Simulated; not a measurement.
# ZnFeSbTm4, PBE: a self-consistent calculation at fixed positions

Program: an electronic-structure code (development build), plane waves with its own PAW datasets. The cell is a stack of two films. It was generated, and needn't be a real material.

## Input

Lengths are in Å, energies in eV and positions fractional. Keys for the starting density, mixing and convergence are left out.

```yaml
crystal:
  lattice:
    - [3.690346, 0.05579, -0.04195]
    - [-1.893489, -3.446735, 0.028417]
    - [-0.156738, -0.032107, 13.993724]
  atoms:
    - { symbol: Zn, position: [0.809227, 0.250239, 0.066552] }
    - { symbol: Fe, position: [0.476349, 0.567401, 0.20248], spin: 4.0 }
    - { symbol: Sb, position: [0.132782, 0.899427, 0.129583] }
    - { symbol: Tm, position: [0.800079, 0.548157, 0.552371], spin: 2.0 }
    - { symbol: Tm, position: [0.842145, 0.582987, 0.902158], spin: 2.0 }
    - { symbol: Tm, position: [0.159468, 0.257103, 0.376918], spin: 2.0 }
    - { symbol: Tm, position: [0.157073, 0.257149, 0.73243], spin: 2.0 }
kpoints:
  mp_grid: { grid: [6, 5, 2], shift: [0.0, 0.0, 0.0] }
magnetization:
  spin_polarized: true
scf:
  occupations: { method: fermi_dirac }
hamiltonian:
  pseudopotentials: { kind: paw }
  xc: pbe
basis:
  ecutwfc: 420
```

## Result

- Free energy: -65926.8178 eV per cell, -9418.1168 eV per atom (its zero depends on the PAW datasets)
- Energy extrapolated to zero smearing: -65926.3173 eV per cell
- Valence electrons: 135
- k-points at the start of the run: 32
- Spin: collinear
- Total spin moment of the cell: about 6.5 μB

Electrons near each atom are the smooth valence density's integral over a sphere (radii in Å: Zn 1.40, Fe 1.40, Sb 1.40, Tm 1.40). The spheres may overlap, only waves up to 11 Å⁻¹ are summed, and the values aren't ionic charges. The spin moments are the program's own, from other spheres that don't overlap.

| Atom | Electrons | Spin moment, μB |
|---|---|---|
| Zn 1 | 11.91 | 0.00 |
| Fe 2 | 15.87 | 1.51 |
| Sb 3 | 13.72 | -0.01 |
| Tm 4 | 20.88 | 1.28 |
| Tm 5 | 20.92 | 1.28 |
| Tm 6 | 20.85 | 1.29 |
| Tm 7 | 20.90 | 1.28 |

Long-wave Fourier components of the smooth valence density, as its integral over the cell times exp(-iG·r), in electrons:

| h k l | d, Å | Re | Im |
|---|---|---|---|
| 0 0 1 | 13.991 | 3.89 | -3.52 |
| 0 0 2 | 6.995 | -2.05 | -6.58 |
| 0 0 3 | 4.664 | -13.1 | -6.28 |
| 0 0 4 | 3.498 | -16.8 | 5.98 |
| 0 1 0 | 3.418 | -35.5 | -18.4 |
| 0 1 1 | 3.323 | 9.71 | 4.30 |
| 0 1 -1 | 3.317 | 2.09 | 21.6 |
| 1 -1 0 | 3.286 | 28.5 | -13.5 |
| 1 -1 -1 | 3.215 | -27.8 | -3.44 |
| 1 0 0 | 3.207 | 29.4 | 1.27 |
| 1 -1 1 | 3.184 | -3.06 | -11.1 |
| 1 0 -1 | 3.138 | 11.3 | -4.89 |
| 1 0 1 | 3.114 | -13.1 | 24.6 |
| 0 1 2 | 3.076 | 1.94 | 5.95 |

This state isn't known to be the ground state. An open f shell has many self-consistent states, and a run often ends in a higher one.
